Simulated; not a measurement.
# Pt3Eu3In3, PBE: a self-consistent calculation at fixed positions

Program: an electronic-structure code (development build), plane waves with its own PAW datasets. The cell is a known structure type with other elements put in, at an estimated volume. It was generated, and needn't be a real material.

## Input

Lengths are in Å, energies in eV and positions fractional. Keys for the starting density, mixing and convergence are left out.

```yaml
crystal:
  lattice:
    - [7.6445096, 0.0, 0.0]
    - [-3.8222548, 6.62034322, 0.0]
    - [0.0, 0.0, 4.08710187]
  atoms:
    - { symbol: Pt, position: [0.3333, 0.6667, 0.0], spin: 0.0 }
    - { symbol: Pt, position: [0.6667, 0.3333, 0.0], spin: 0.0 }
    - { symbol: Eu, position: [0.605, 0.0, 0.5], spin: 7.0 }
    - { symbol: Eu, position: [0.395, 0.395, 0.5], spin: -7.0 }
    - { symbol: Eu, position: [0.0, 0.605, 0.5], spin: 7.0 }
    - { symbol: Pt, position: [0.0, 0.0, 0.5], spin: 0.0 }
    - { symbol: In, position: [0.265, 0.0, 0.0], spin: 0.0 }
    - { symbol: In, position: [0.735, 0.735, 0.0], spin: 0.0 }
    - { symbol: In, position: [0.0, 0.265, 0.0], spin: 0.0 }
kpoints:
  mp_grid: { grid: [3, 3, 5], shift: [0.0, 0.0, 0.0] }
magnetization:
  spin_polarized: true
scf:
  occupations: { method: fermi_dirac }
hamiltonian:
  pseudopotentials: { kind: paw }
  xc: pbe
basis:
  ecutwfc: 420
```

## Result

- Free energy: -80669.7516 eV per cell, -8963.3057 eV per atom (its zero depends on the PAW datasets)
- Energy extrapolated to zero smearing: -80669.5552 eV per cell
- Valence electrons: 144
- k-points at the start of the run: 12
- Spin: collinear
- Total spin moment of the cell: about 6.8 μB

Electrons near each atom are the smooth valence density's integral over a sphere (radii in Å: Pt 1.40, Eu 1.40, In 1.40). The spheres may overlap, only waves up to 11 Å⁻¹ are summed, and the values aren't ionic charges. The spin moments are the program's own, from other spheres that don't overlap.

| Atom | Electrons | Spin moment, μB |
|---|---|---|
| Pt 1 | 16.99 | -0.02 |
| Pt 2 | 16.99 | -0.02 |
| Eu 3 | 14.82 | 6.61 |
| Eu 4 | 14.83 | -6.61 |
| Eu 5 | 14.82 | 6.61 |
| Pt 6 | 17.01 | -0.01 |
| In 7 | 11.55 | -0.01 |
| In 8 | 11.55 | 0.01 |
| In 9 | 11.55 | -0.01 |

Long-wave Fourier components of the smooth valence density, as the integral over the cell of the density times exp(-iG·r), in electrons:

| h k l | d, Å | Re | Im |
|---|---|---|---|
| 1 0 0 | 6.620 | 0.71 | 0.00 |
| 0 1 0 | 6.620 | 0.71 | 0.00 |
| 1 -1 0 | 6.620 | 0.70 | 0.00 |
| 0 0 1 | 4.087 | 5.68 | 0.00 |
| 1 1 0 | 3.822 | 13.2 | 5.78 |
| 2 -1 0 | 3.822 | 13.2 | -5.78 |
| 1 -2 0 | 3.822 | 13.2 | 5.78 |
| 1 0 1 | 3.478 | -11.5 | 0.00 |
| 1 0 -1 | 3.478 | -11.5 | 0.00 |
| 0 1 1 | 3.478 | -11.5 | 0.00 |
| 0 1 -1 | 3.478 | -11.5 | 0.00 |
| 1 -1 1 | 3.478 | -11.5 | 0.00 |
| 1 -1 -1 | 3.478 | -11.5 | 0.00 |
| 2 0 0 | 3.310 | 7.84 | 0.00 |

This state isn't known to be the ground state.
